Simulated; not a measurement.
# F6LaSn, r2SCAN with spin-orbit coupling: a self-consistent calculation at fixed positions

Program: an electronic-structure code (development build), plane waves with its own PAW datasets. The cell is a known structure type with other elements put in, then strained and with its atoms displaced. It was generated, and needn't be a real material.

## Input

Lengths are in Å, energies in eV and positions fractional. Keys for the starting density, mixing and convergence are left out.

```yaml
crystal:
  lattice:
    - [5.664783, -0.007335, -0.008415]
    - [-2.838743, 4.885417, 0.06947]
    - [-2.841994, 1.697949, 5.02829]
  atoms:
    - { symbol: F, position: [0.418483, 0.98041, 0.238792] }
    - { symbol: F, position: [0.01696, 0.196381, 0.256652] }
    - { symbol: F, position: [0.812872, 0.585759, 0.237584] }
    - { symbol: F, position: [0.574282, 0.015844, 0.751494] }
    - { symbol: F, position: [0.980018, 0.810693, 0.748613] }
    - { symbol: F, position: [0.184186, 0.431186, 0.739803] }
    - { symbol: La, position: [0.48465, 0.503572, 0.484268] }
    - { symbol: Sn, position: [0.995742, 0.996628, 0.00212] }
kpoints:
  mp_grid: { grid: [4, 4, 4], shift: [0.0, 0.5, 0.5] }
magnetization:
  noncollinear: true
  spin_orbit: true
scf:
  occupations: { method: fermi_dirac, width: 0.137 }
hamiltonian:
  pseudopotentials: { kind: paw_fr }
  xc: r2scan
basis:
  ecutwfc: 500
```

## Result

- Free energy: -17145.0463 eV per cell, -2143.1308 eV per atom (its zero depends on the PAW datasets)
- Energy extrapolated to zero smearing: -17144.9582 eV per cell
- Valence electrons: 67
- k-points at the start of the run: 32
- Spin: spinor wavefunctions, with every site's spin moment under 0.01 μB

Electrons near each atom are the smooth valence density's integral over a sphere (radii in Å: F 0.96, La 1.40, Sn 1.40). The spheres may overlap, only waves up to 11 Å⁻¹ are summed, and the values aren't ionic charges.

| Atom | Electrons |
|---|---|
| F 1 | 6.71 |
| F 2 | 6.69 |
| F 3 | 6.72 |
| F 4 | 6.70 |
| F 5 | 6.69 |
| F 6 | 6.69 |
| La 7 | 7.89 |
| Sn 8 | 12.16 |

Long-wave Fourier components of the smooth valence density, as its integral over the cell times exp(-iG·r), in electrons:

| h k l | d, Å | Re | Im |
|---|---|---|---|
| 0 0 1 | 5.001 | 4.17 | -0.75 |
| 1 -1 -1 | 4.684 | 9.49 | -0.69 |
| 1 0 0 | 4.668 | 10.5 | -0.47 |
| 0 1 0 | 4.605 | 9.93 | 1.00 |
| 0 1 1 | 4.142 | 11.5 | 1.16 |
| 1 0 -1 | 4.079 | 10.7 | 1.07 |
| 1 -1 0 | 4.075 | 10.7 | 0.90 |
| 1 -1 -2 | 3.003 | 17.3 | -0.82 |
| 1 0 1 | 2.993 | 15.0 | 1.42 |
| 0 1 -1 | 2.936 | 16.0 | 0.39 |
| 2 -1 -1 | 2.832 | -2.13 | 0.24 |
| 1 -2 -1 | 2.825 | -3.06 | -0.87 |
| 1 1 0 | 2.818 | -3.27 | 0.64 |
| 0 1 2 | 2.587 | 0.04 | -0.36 |

This state isn't known to be the ground state.
